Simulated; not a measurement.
# Lu2Na2S4, BLYP: a self-consistent calculation at fixed positions

Program: an electronic-structure code (development build), plane waves with its own PAW datasets. The cell is strained, with displaced atoms. It was generated, and needn't be a real material.

## Input

Lengths are in Å, energies in eV and positions fractional. Keys for the starting density, mixing and convergence are left out.

```yaml
crystal:
  lattice:
    - [5.948429, 3.461175, 0.180988]
    - [-1.961452, 3.424182, -0.059768]
    - [0.19403, -2.288124, 6.706335]
  atoms:
    - { symbol: Lu, position: [0.305585, 0.739674, 0.472099] }
    - { symbol: Lu, position: [0.773963, 0.20553, 0.499658] }
    - { symbol: Na, position: [0.008793, 0.992471, 0.995347] }
    - { symbol: Na, position: [0.445477, 0.378644, 0.002409] }
    - { symbol: S, position: [0.106556, 0.42632, 0.730609] }
    - { symbol: S, position: [0.599327, 0.831824, 0.726227] }
    - { symbol: S, position: [0.389362, 0.181015, 0.265586] }
    - { symbol: S, position: [0.88083, 0.663619, 0.262105] }
kpoints:
  mp_grid: { grid: [3, 5, 3], shift: [0.0, 0.0, 0.0] }
magnetization:
  spin_polarized: false
scf:
  occupations: { method: fermi_dirac, width: 0.0702 }
  lower_state_search: "off"
hamiltonian:
  pseudopotentials: { kind: paw }
  xc: blyp
basis:
  ecutwfc: 420
```

## Result

- Free energy: -36130.5638 eV per cell, -4516.3205 eV per atom (its zero depends on the PAW datasets)
- Energy extrapolated to zero smearing: -36130.5638 eV per cell
- Valence electrons: 92
- k-points at the start of the run: 23
- Spin: not polarised

Electrons near each atom are the smooth valence density's integral over a sphere (radii in Å: Lu 1.40, Na 1.40, S 1.32). The spheres may overlap, only waves up to 11 Å⁻¹ are summed, and the values aren't ionic charges.

| Atom | Electrons |
|---|---|
| Lu 1 | 22.97 |
| Lu 2 | 22.85 |
| Na 3 | 8.30 |
| Na 4 | 8.44 |
| S 5 | 5.38 |
| S 6 | 5.43 |
| S 7 | 5.59 |
| S 8 | 5.42 |

Long-wave Fourier components of the smooth valence density, as its integral over the cell times exp(-iG·r), in electrons:

| h k l | d, Å | Re | Im |
|---|---|---|---|
| 1 0 0 | 6.837 | -4.15 | -2.07 |
| 0 0 1 | 6.697 | -30.8 | -3.87 |
| 1 0 -1 | 5.093 | 7.68 | -6.02 |
| 1 0 1 | 4.526 | 1.55 | -2.67 |
| 0 1 -1 | 3.816 | -3.42 | -4.63 |
| 0 1 0 | 3.753 | 4.16 | -2.54 |
| 2 0 0 | 3.418 | -16.6 | 21.2 |
| 1 1 -1 | 3.384 | -26.2 | 11.8 |
| 0 0 2 | 3.349 | 36.6 | 5.93 |
| 1 -1 0 | 3.333 | -19.3 | 11.2 |
| 1 -1 1 | 3.282 | 35.0 | -18.0 |
| 1 1 0 | 3.249 | 33.3 | 4.93 |
| 2 0 -1 | 3.201 | 28.3 | -16.2 |
| 1 0 -2 | 3.157 | -8.29 | 0.65 |

This state isn't known to be the ground state.
